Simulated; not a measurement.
# Co5Gd, r2SCAN: a self-consistent calculation at fixed positions

Program: an electronic-structure code (development build), plane waves with its own PAW datasets. The cell matches entry 1540134 of the Crystallography Open Database, at 1.023 times its volume per atom.

## Input

Lengths are in Å, energies in eV and positions fractional. Keys for the starting density, mixing and convergence are left out.

```yaml
crystal:
  lattice:
    - [5.00037396, 0.0, 0.0]
    - [-2.50018698, 4.33044676, 0.0]
    - [0.0, 0.0, 4.00291874]
  atoms:
    - { symbol: Co, position: [0.5, 0.0, 0.5], spin: 3.0 }
    - { symbol: Co, position: [0.5, 0.5, 0.5], spin: -3.0 }
    - { symbol: Co, position: [0.0, 0.5, 0.5], spin: 3.0 }
    - { symbol: Co, position: [0.3333, 0.6667, 0.0], spin: -3.0 }
    - { symbol: Co, position: [0.6666, 0.3333, 0.0], spin: 3.0 }
    - { symbol: Gd, position: [0.0, 0.0, 0.0], spin: -7.0 }
kpoints:
  mp_grid: { grid: [4, 4, 5], shift: [0.0, 0.0, 0.0] }
magnetization:
  spin_polarized: true
scf:
  occupations: { method: gaussian, width: 0.2881 }
hamiltonian:
  pseudopotentials: { kind: paw }
  xc: r2scan
basis:
  ecutwfc: 500
```

## Result

- Free energy: -35004.4871 eV per cell, -5834.0812 eV per atom (its zero depends on the PAW datasets)
- Energy extrapolated to zero smearing: -35004.3651 eV per cell
- Valence electrons: 103
- k-points at the start of the run: 30
- Spin: collinear
- Total spin moment of the cell: about 0.6 μB

Electrons near each atom are the smooth valence density's integral over a sphere (radii in Å: Co 1.39, Gd 1.40). The spheres may overlap, only waves up to 11 Å⁻¹ are summed, and the values aren't ionic charges. The spin moments are the program's own, from other spheres that don't overlap.

| Atom | Electrons | Spin moment, μB |
|---|---|---|
| Co 1 | 16.86 | 1.86 |
| Co 2 | 16.87 | 1.86 |
| Co 3 | 16.87 | 1.85 |
| Co 4 | 16.82 | 1.83 |
| Co 5 | 16.82 | 1.83 |
| Gd 6 | 15.74 | -7.31 |

Long-wave Fourier components of the smooth valence density, as its integral over the cell times exp(-iG·r), in electrons:

| h k l | d, Å | Re | Im |
|---|---|---|---|
| 1 0 0 | 4.330 | -15.8 | 0.00 |
| 1 -1 0 | 4.330 | -15.8 | 0.00 |
| 0 1 0 | 4.330 | -15.7 | 0.00 |
| 0 0 1 | 4.003 | -1.34 | 0.00 |
| 1 0 1 | 2.939 | 10.2 | 0.00 |
| 1 0 -1 | 2.939 | 10.2 | 0.00 |
| 1 -1 1 | 2.939 | 10.2 | 0.00 |
| 1 -1 -1 | 2.939 | 10.2 | 0.00 |
| 0 1 1 | 2.939 | 10.2 | 0.00 |
| 0 1 -1 | 2.939 | 10.2 | 0.00 |
| 2 -1 0 | 2.500 | 19.9 | 0.01 |
| 1 1 0 | 2.500 | 19.9 | 0.01 |
| 1 -2 0 | 2.500 | 20.0 | 0.01 |
| 2 0 0 | 2.165 | 27.6 | -0.01 |

This state isn't known to be the ground state.
